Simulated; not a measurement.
# Pt4La2H2F12Sn2, LDA: a self-consistent calculation at fixed positions

Program: an electronic-structure code (development build), plane waves with its own PAW datasets. The cell is a stack of two films. It was generated, and needn't be a real material.

## Input

Lengths are in Å, energies in eV and positions fractional. Keys for the starting density, mixing and convergence are left out.

```yaml
crystal:
  lattice:
    - [5.284388, 0.006454, -0.00736]
    - [-2.647976, -4.742084, 0.060887]
    - [-0.019205, -0.166642, 13.968697]
  atoms:
    - { symbol: Pt, position: [0.137905, 0.98183, 0.054515] }
    - { symbol: Pt, position: [0.058424, 0.422621, 0.070981] }
    - { symbol: Pt, position: [0.263091, 0.244621, 0.240063] }
    - { symbol: Pt, position: [0.66293, 0.417249, 0.057207] }
    - { symbol: La, position: [0.540137, 0.927725, 0.178114] }
    - { symbol: La, position: [0.869884, 0.547893, 0.286182] }
    - { symbol: H, position: [0.474193, 0.947121, 0.443681] }
    - { symbol: H, position: [0.083511, 0.167396, 0.726331] }
    - { symbol: F, position: [0.217563, 0.899947, 0.597274] }
    - { symbol: F, position: [0.890802, 0.176981, 0.862925] }
    - { symbol: F, position: [0.707048, 0.855007, 0.649083] }
    - { symbol: F, position: [0.380578, 0.175757, 0.950947] }
    - { symbol: F, position: [0.745872, 0.724607, 0.448593] }
    - { symbol: F, position: [0.342951, 0.989647, 0.740527] }
    - { symbol: F, position: [0.417426, 0.37585, 0.590996] }
    - { symbol: F, position: [0.006285, 0.656466, 0.908027] }
    - { symbol: F, position: [0.834789, 0.302097, 0.525767] }
    - { symbol: F, position: [0.457108, 0.645879, 0.81599] }
    - { symbol: F, position: [0.170452, 0.183005, 0.408044] }
    - { symbol: F, position: [0.836337, 0.45583, 0.719491] }
    - { symbol: Sn, position: [0.790007, 0.612765, 0.575651] }
    - { symbol: Sn, position: [0.415843, 0.874293, 0.875504] }
kpoints:
  mp_grid: { grid: [4, 4, 2], shift: [0.0, 0.0, 0.0] }
magnetization:
  spin_polarized: false
scf:
  occupations: { method: fermi_dirac }
  lower_state_search: "off"
hamiltonian:
  pseudopotentials: { kind: paw }
  xc: lda
basis:
  ecutwfc: 420
```

## Result

- Free energy: -82430.2411 eV per cell, -3746.8291 eV per atom (its zero depends on the PAW datasets)
- Energy extrapolated to zero smearing: -82430.0514 eV per cell
- Valence electrons: 208
- k-points at the start of the run: 20
- Spin: not polarised

Electrons near each atom are the smooth valence density's integral over a sphere (radii in Å: Pt 1.40, La 1.40, H 0.66, F 0.96, Sn 1.40). The spheres may overlap, only waves up to 11 Å⁻¹ are summed, and the values aren't ionic charges.

| Atom | Electrons |
|---|---|
| Pt 1 | 17.29 |
| Pt 2 | 17.49 |
| Pt 3 | 16.87 |
| Pt 4 | 17.57 |
| La 5 | 8.34 |
| La 6 | 8.13 |
| H 7 | 0.33 |
| H 8 | 0.20 |
| F 9 | 6.58 |
| F 10 | 6.56 |
| F 11 | 6.67 |
| F 12 | 6.84 |
| F 13 | 6.70 |
| F 14 | 6.57 |
| F 15 | 6.79 |
| F 16 | 6.68 |
| F 17 | 6.64 |
| F 18 | 6.92 |
| F 19 | 6.49 |
| F 20 | 6.54 |
| Sn 21 | 13.41 |
| Sn 22 | 13.59 |

Long-wave Fourier components of the smooth valence density, as its integral over the cell times exp(-iG·r), in electrons:

| h k l | d, Å | Re | Im |
|---|---|---|---|
| 0 0 1 | 13.966 | 31.5 | -0.32 |
| 0 0 2 | 6.983 | 19.8 | -29.1 |
| 0 1 0 | 4.738 | -7.98 | -11.3 |
| 0 0 3 | 4.655 | -0.93 | 5.45 |
| 1 -1 0 | 4.620 | 3.67 | -34.9 |
| 1 0 0 | 4.611 | 5.99 | -6.12 |
| 0 1 1 | 4.520 | -21.5 | -4.67 |
| 0 1 -1 | 4.454 | 31.1 | -18.3 |
| 1 -1 -1 | 4.405 | -20.4 | 18.1 |
| 1 0 1 | 4.390 | -9.86 | -35.0 |
| 1 -1 1 | 4.368 | -24.4 | -22.0 |
| 1 0 -1 | 4.366 | 14.2 | -9.80 |
| 0 1 2 | 3.965 | -16.1 | 11.0 |
| 1 -1 -2 | 3.878 | 20.7 | -13.4 |

This state isn't known to be the ground state.
